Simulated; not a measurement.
# Co2ScSn, r2SCANh: a self-consistent calculation at fixed positions

Program: an electronic-structure code (development build), plane waves with its own PAW datasets. The cell matches entry 1524743 of the Crystallography Open Database, at 1.045 times its volume per atom.

## Input

Lengths are in Å, energies in eV and positions fractional. Keys for the starting density, mixing and convergence are left out.

```yaml
crystal:
  lattice:
    - [0.0, 3.139818, 3.139818]
    - [3.139818, 0.0, 3.139818]
    - [3.139818, 3.139818, 0.0]
  atoms:
    - { symbol: Co, position: [0.25, 0.25, 0.25], spin: 3.0 }
    - { symbol: Co, position: [0.75, 0.75, 0.75], spin: 3.0 }
    - { symbol: Sc, position: [0.5, 0.5, 0.5] }
    - { symbol: Sn, position: [0.0, 0.0, 0.0] }
kpoints:
  mp_grid: { grid: [5, 5, 5], shift: [0, 0, 0] }
magnetization:
  spin_polarized: true
scf:
  occupations: { method: fermi_dirac, width: 0.0264 }
hamiltonian:
  pseudopotentials: { kind: paw }
  xc: r2scanh
basis:
  ecutwfc: 500
```

## Result

- Free energy: -18441.0434 eV per cell, -4610.2608 eV per atom (its zero depends on the PAW datasets)
- Energy extrapolated to zero smearing: -18441.0423 eV per cell
- Valence electrons: 59
- k-points at the start of the run: 10
- Spin: collinear
- Total spin moment of the cell: about 2.5 μB

Electrons near each atom are the smooth valence density's integral over a sphere (radii in Å: Co 1.39, Sc 1.40, Sn 1.40). The spheres may overlap, only waves up to 11 Å⁻¹ are summed, and the values aren't ionic charges. The spin moments are the program's own, from other spheres that don't overlap.

| Atom | Electrons | Spin moment, μB |
|---|---|---|
| Co 1 | 16.71 | 1.62 |
| Co 2 | 16.71 | 1.62 |
| Sc 3 | 9.74 | -0.32 |
| Sn 4 | 12.49 | 0.01 |

Long-wave Fourier components of the smooth valence density, as its integral over the cell times exp(-iG·r), in electrons:

| h k l | d, Å | Re | Im |
|---|---|---|---|
| 0 0 1 | 3.626 | 2.13 | 0.00 |
| 0 1 0 | 3.626 | 2.13 | 0.00 |
| 1 0 0 | 3.626 | 2.13 | 0.00 |
| 1 1 1 | 3.626 | 2.13 | 0.00 |
| 0 1 1 | 3.140 | -10.7 | 0.00 |
| 1 0 1 | 3.140 | -10.7 | 0.00 |
| 1 1 0 | 3.140 | -10.8 | 0.00 |
| 0 1 -1 | 2.220 | 31.4 | 0.00 |
| 1 0 -1 | 2.220 | 31.4 | 0.00 |
| 1 1 2 | 2.220 | 31.4 | 0.00 |
| 1 2 1 | 2.220 | 31.4 | 0.00 |
| 1 -1 0 | 2.220 | 31.4 | 0.00 |
| 2 1 1 | 2.220 | 31.4 | 0.00 |
| 0 1 2 | 1.893 | 1.09 | 0.00 |

This state isn't known to be the ground state.
